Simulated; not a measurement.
# Mn2Sn2Ir2, PBE: a self-consistent calculation at fixed positions

Program: an electronic-structure code (development build), plane waves with its own PAW datasets. The cell is a slab in vacuum. It was generated, and needn't be a real material.

## Input

Lengths are in Å, energies in eV and positions fractional. Keys for the starting density, mixing and convergence are left out.

```yaml
crystal:
  lattice:
    - [4.336395, 0.0, 0.0]
    - [1.884351, 3.938313, 0.0]
    - [0.0, 0.0, 19.060625]
  atoms:
    - { symbol: Mn, position: [0.300356, 0.280396, 0.132249] }
    - { symbol: Mn, position: [0.949776, 0.947396, 0.008452] }
    - { symbol: Sn, position: [0.280763, 0.257838, 0.020916] }
    - { symbol: Sn, position: [0.675578, 0.650034, 0.196342] }
    - { symbol: Ir, position: [0.536464, 0.665369, 0.049983] }
    - { symbol: Ir, position: [0.893897, 0.00333, 0.251995] }
kpoints:
  mp_grid: { grid: [5, 5, 1], shift: [0.5, 0.5, 0.0] }
magnetization:
  spin_polarized: false
scf:
  occupations: { method: fermi_dirac }
  lower_state_search: "off"
hamiltonian:
  pseudopotentials: { kind: paw }
  xc: pbe
basis:
  ecutwfc: 420
```

## Result

- Free energy: -43706.4903 eV per cell, -7284.4151 eV per atom (its zero depends on the PAW datasets)
- Energy extrapolated to zero smearing: -43706.2210 eV per cell
- Valence electrons: 92
- k-points at the start of the run: 13
- Spin: not polarised

Electrons near each atom are the smooth valence density's integral over a sphere (radii in Å: Mn 1.40, Sn 1.40, Ir 1.40). The spheres may overlap, only waves up to 11 Å⁻¹ are summed, and the values aren't ionic charges.

| Atom | Electrons |
|---|---|
| Mn 1 | 14.58 |
| Mn 2 | 14.56 |
| Sn 3 | 13.12 |
| Sn 4 | 12.44 |
| Ir 5 | 16.12 |
| Ir 6 | 15.75 |

Long-wave Fourier components of the smooth valence density, as the integral over the cell of the density times exp(-iG·r), in electrons:

| h k l | d, Å | Re | Im |
|---|---|---|---|
| 0 0 1 | 19.061 | 58.7 | -48.5 |
| 0 0 2 | 9.530 | 12.3 | -36.5 |
| 0 0 3 | 6.354 | 12.8 | -5.84 |
| 0 0 4 | 4.765 | 29.6 | -8.81 |
| 0 1 0 | 3.938 | 8.77 | 0.61 |
| 1 0 0 | 3.912 | -1.14 | 1.81 |
| 0 1 1 | 3.857 | 2.07 | -4.90 |
| 0 1 -1 | 3.857 | 0.51 | 2.66 |
| 1 0 1 | 3.832 | 1.29 | -7.43 |
| 1 0 -1 | 3.832 | -13.1 | -8.68 |
| 0 0 5 | 3.812 | 21.8 | -22.2 |
| 1 1 0 | 3.681 | -1.58 | 2.29 |
| 0 1 2 | 3.640 | -4.27 | 6.25 |
| 0 1 -2 | 3.640 | 1.04 | -10.1 |

This state isn't known to be the ground state. Spin polarisation was switched off, and a magnetic state may lie much lower.
